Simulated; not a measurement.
# Rb4S2, a composed functional: a self-consistent calculation at fixed positions

Program: an electronic-structure code (development build), plane waves with its own PAW datasets. The cell is a known structure type with other elements put in, then strained and with its atoms displaced. It was generated, and needn't be a real material.

## Input

Lengths are in Å, energies in eV and positions fractional. Keys for the starting density, mixing and convergence are left out.

```yaml
crystal:
  lattice:
    - [3.14909, 5.583817, 0.068166]
    - [-3.127222, 5.571191, 0.049773]
    - [0.025365, 0.093906, 8.925472]
  atoms:
    - { symbol: Rb, position: [0.957155, 0.970213, 0.032134] }
    - { symbol: Rb, position: [0.018723, 0.997265, 0.483764] }
    - { symbol: S, position: [0.352537, 0.280488, 0.235503] }
    - { symbol: S, position: [0.65797, 0.600132, 0.77134] }
    - { symbol: Rb, position: [0.708738, 0.648081, 0.213426] }
    - { symbol: Rb, position: [0.312037, 0.33322, 0.747464] }
kpoints:
  mp_grid: { grid: [4, 4, 2], shift: [0.0, 0.0, 0.5] }
magnetization:
  spin_polarized: false
scf:
  occupations: { method: fermi_dirac }
  lower_state_search: "off"
hamiltonian:
  pseudopotentials: { kind: paw }
  xc: { exchange: r2scan, correlation: pbe }
basis:
  ecutwfc: 500
```

## Result

- Free energy: -14927.4249 eV per cell, -2487.9042 eV per atom (its zero depends on the PAW datasets)
- Energy extrapolated to zero smearing: -14927.4249 eV per cell
- Valence electrons: 48
- k-points at the start of the run: 16
- Spin: not polarised

Electrons near each atom are the smooth valence density's integral over a sphere (radii in Å: Rb 1.40, S 1.32). The spheres may overlap, only waves up to 11 Å⁻¹ are summed, and the values aren't ionic charges.

| Atom | Electrons |
|---|---|
| Rb 1 | 7.44 |
| Rb 2 | 7.44 |
| S 3 | 5.13 |
| S 4 | 5.11 |
| Rb 5 | 7.46 |
| Rb 6 | 7.45 |

Long-wave Fourier components of the smooth valence density, as its integral over the cell times exp(-iG·r), in electrons:

| h k l | d, Å | Re | Im |
|---|---|---|---|
| 0 0 1 | 8.924 | 2.92 | -2.16 |
| 1 1 0 | 5.577 | 0.56 | 0.97 |
| 1 0 0 | 5.479 | 2.77 | 1.48 |
| 0 1 0 | 5.461 | 0.64 | -1.16 |
| 1 1 1 | 4.774 | -2.81 | 2.95 |
| 1 0 1 | 4.701 | 3.01 | 1.60 |
| 1 1 -1 | 4.685 | -0.79 | 0.67 |
| 0 1 1 | 4.669 | 1.57 | -2.02 |
| 0 1 -1 | 4.647 | -4.70 | 6.38 |
| 1 0 -1 | 4.637 | -5.35 | 6.29 |
| 0 0 2 | 4.462 | -8.76 | -3.63 |
| 1 1 2 | 3.520 | 18.0 | 2.96 |
| 1 0 2 | 3.486 | 17.3 | 0.49 |
| 0 1 2 | 3.464 | 18.4 | 2.90 |

This state isn't known to be the ground state.
